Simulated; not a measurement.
# Se6P2Tl2, PBE: a self-consistent calculation at fixed positions

Program: an electronic-structure code (development build), plane waves with its own PAW datasets. The cell is a known structure type with other elements put in, then strained and with its atoms displaced. It was generated, and needn't be a real material.

## Input

Lengths are in Å, energies in eV and positions fractional. Keys for the starting density, mixing and convergence are left out.

```yaml
crystal:
  lattice:
    - [-0.007509, 7.085468, -0.000764]
    - [4.083339, -3.547555, 4.639369]
    - [4.068405, 3.538913, -4.632838]
  atoms:
    - { symbol: Se, position: [0.499716, 0.310413, 0.330347] }
    - { symbol: Se, position: [0.490377, 0.683445, 0.691837] }
    - { symbol: P, position: [0.319634, 0.323359, 0.655173] }
    - { symbol: P, position: [0.669259, 0.664432, 0.333415] }
    - { symbol: Tl, position: [0.008009, 0.726151, 0.717642] }
    - { symbol: Tl, position: [0.004324, 0.254495, 0.284207] }
    - { symbol: Se, position: [0.455424, 0.230593, 0.77283] }
    - { symbol: Se, position: [0.967028, 0.218996, 0.781487] }
    - { symbol: Se, position: [0.557992, 0.780344, 0.217875] }
    - { symbol: Se, position: [0.026201, 0.769903, 0.233678] }
kpoints:
  mp_grid: { grid: [3, 3, 3], shift: [0.5, 0.5, 0.5] }
magnetization:
  spin_polarized: false
scf:
  occupations: { method: fermi_dirac }
  lower_state_search: "off"
hamiltonian:
  pseudopotentials: { kind: paw }
  xc: pbe
basis:
  ecutwfc: 420
```

## Result

- Free energy: -57213.2818 eV per cell, -5721.3282 eV per atom (its zero depends on the PAW datasets)
- Energy extrapolated to zero smearing: -57213.2815 eV per cell
- Valence electrons: 132
- k-points at the start of the run: 14
- Spin: not polarised

Electrons near each atom are the smooth valence density's integral over a sphere (radii in Å: Se 1.40, P 1.39, Tl 1.40). The spheres may overlap, only waves up to 11 Å⁻¹ are summed, and the values aren't ionic charges.

| Atom | Electrons |
|---|---|
| Se 1 | 15.55 |
| Se 2 | 15.31 |
| P 3 | 6.23 |
| P 4 | 5.94 |
| Tl 5 | 11.13 |
| Tl 6 | 11.12 |
| Se 7 | 15.35 |
| Se 8 | 15.30 |
| Se 9 | 15.37 |
| Se 10 | 15.24 |

Long-wave Fourier components of the smooth valence density, as its integral over the cell times exp(-iG·r), in electrons:

| h k l | d, Å | Re | Im |
|---|---|---|---|
| 0 1 0 | 6.127 | -7.67 | -0.46 |
| 0 0 1 | 6.117 | -11.4 | 0.73 |
| 1 -1 1 | 5.630 | -11.0 | 1.61 |
| 1 0 0 | 5.629 | -9.36 | -0.10 |
| 1 -1 0 | 5.353 | 19.0 | 0.26 |
| 1 0 1 | 5.342 | 18.6 | 0.09 |
| 0 1 -1 | 4.636 | -8.19 | 3.14 |
| 0 1 1 | 4.076 | 22.5 | -0.13 |
| 2 -1 1 | 3.543 | -3.03 | -1.17 |
| 1 -2 1 | 3.506 | 3.11 | 0.17 |
| 1 1 0 | 3.503 | 3.19 | 1.58 |
| 1 0 -1 | 3.502 | 0.11 | 2.38 |
| 1 -1 2 | 3.500 | 2.33 | -0.14 |
| 1 -2 0 | 3.306 | 0.09 | 4.06 |

This state isn't known to be the ground state.
